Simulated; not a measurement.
# Cl4FeGe2S7, PBEsol: a self-consistent calculation at fixed positions

Program: an electronic-structure code (development build), plane waves with its own PAW datasets. The cell is a known structure type with other elements put in, at an estimated volume. It was generated, and needn't be a real material.

## Input

Lengths are in Å, energies in eV and positions fractional. Keys for the starting density, mixing and convergence are left out.

```yaml
crystal:
  lattice:
    - [0.0, 5.786804, 0.0]
    - [6.338985, -2.893402, 0.0]
    - [1.356507, 0.0, -8.905377]
  atoms:
    - { symbol: Cl, position: [0.84838, 0.28596, 0.06516] }
    - { symbol: Cl, position: [0.56242, 0.71404, 0.93484] }
    - { symbol: Cl, position: [0.42127, 0.42294, 0.35771] }
    - { symbol: Cl, position: [0.99833, 0.57706, 0.64229] }
    - { symbol: Fe, position: [0.72, 0.0, 0.5] }
    - { symbol: Ge, position: [0.15374, 0.85048, 0.21629] }
    - { symbol: Ge, position: [0.30326, 0.14952, 0.78371] }
    - { symbol: S, position: [0.9789, 0.0, 0.0] }
    - { symbol: S, position: [0.52764, 0.13668, 0.28209] }
    - { symbol: S, position: [0.39096, 0.86332, 0.71791] }
    - { symbol: S, position: [0.2366, 0.5678, 0.1469] }
    - { symbol: S, position: [0.6688, 0.4322, 0.8531] }
    - { symbol: S, position: [0.82728, 0.71376, 0.4182] }
    - { symbol: S, position: [0.11352, 0.28624, 0.5818] }
kpoints:
  mp_grid: { grid: [4, 3, 2], shift: [0.5, 0.0, 0.5] }
magnetization:
  spin_polarized: false
scf:
  occupations: { method: fermi_dirac }
  lower_state_search: "off"
hamiltonian:
  pseudopotentials: { kind: paw }
  xc: pbesol
basis:
  ecutwfc: 420
```

## Result

- Free energy: -23383.7074 eV per cell, -1670.2648 eV per atom (its zero depends on the PAW datasets)
- Energy extrapolated to zero smearing: -23383.4407 eV per cell
- Valence electrons: 114
- k-points at the start of the run: 12
- Spin: not polarised

Electrons near each atom are the smooth valence density's integral over a sphere (radii in Å: Cl 1.28, Fe 1.40, Ge 1.40, S 1.32). The spheres may overlap, only waves up to 11 Å⁻¹ are summed, and the values aren't ionic charges.

| Atom | Electrons |
|---|---|
| Cl 1 | 6.13 |
| Cl 2 | 6.13 |
| Cl 3 | 6.14 |
| Cl 4 | 6.14 |
| Fe 5 | 15.12 |
| Ge 6 | 12.83 |
| Ge 7 | 12.83 |
| S 8 | 5.13 |
| S 9 | 5.12 |
| S 10 | 5.12 |
| S 11 | 5.10 |
| S 12 | 5.10 |
| S 13 | 5.12 |
| S 14 | 5.12 |

Long-wave Fourier components of the smooth valence density, as its integral over the cell times exp(-iG·r), in electrons:

| h k l | d, Å | Re | Im |
|---|---|---|---|
| 0 0 1 | 8.905 | -5.63 | 0.00 |
| 0 1 0 | 6.267 | 16.4 | 0.00 |
| 0 1 1 | 5.532 | 4.17 | 0.00 |
| 1 0 0 | 5.254 | -0.75 | -4.31 |
| 1 -1 0 | 5.254 | -0.75 | -4.31 |
| 0 1 -1 | 4.796 | -18.2 | 0.00 |
| 1 0 1 | 4.655 | 1.83 | -16.8 |
| 1 -1 -1 | 4.655 | 1.83 | -16.8 |
| 0 0 2 | 4.453 | -3.99 | 0.00 |
| 1 0 -1 | 4.405 | 0.72 | -4.62 |
| 1 -1 1 | 4.405 | 0.72 | -4.63 |
| 0 1 2 | 3.919 | 5.56 | 0.00 |
| 1 -1 -2 | 3.508 | -2.03 | 16.0 |
| 1 0 2 | 3.508 | -2.03 | 16.0 |

This state isn't known to be the ground state.
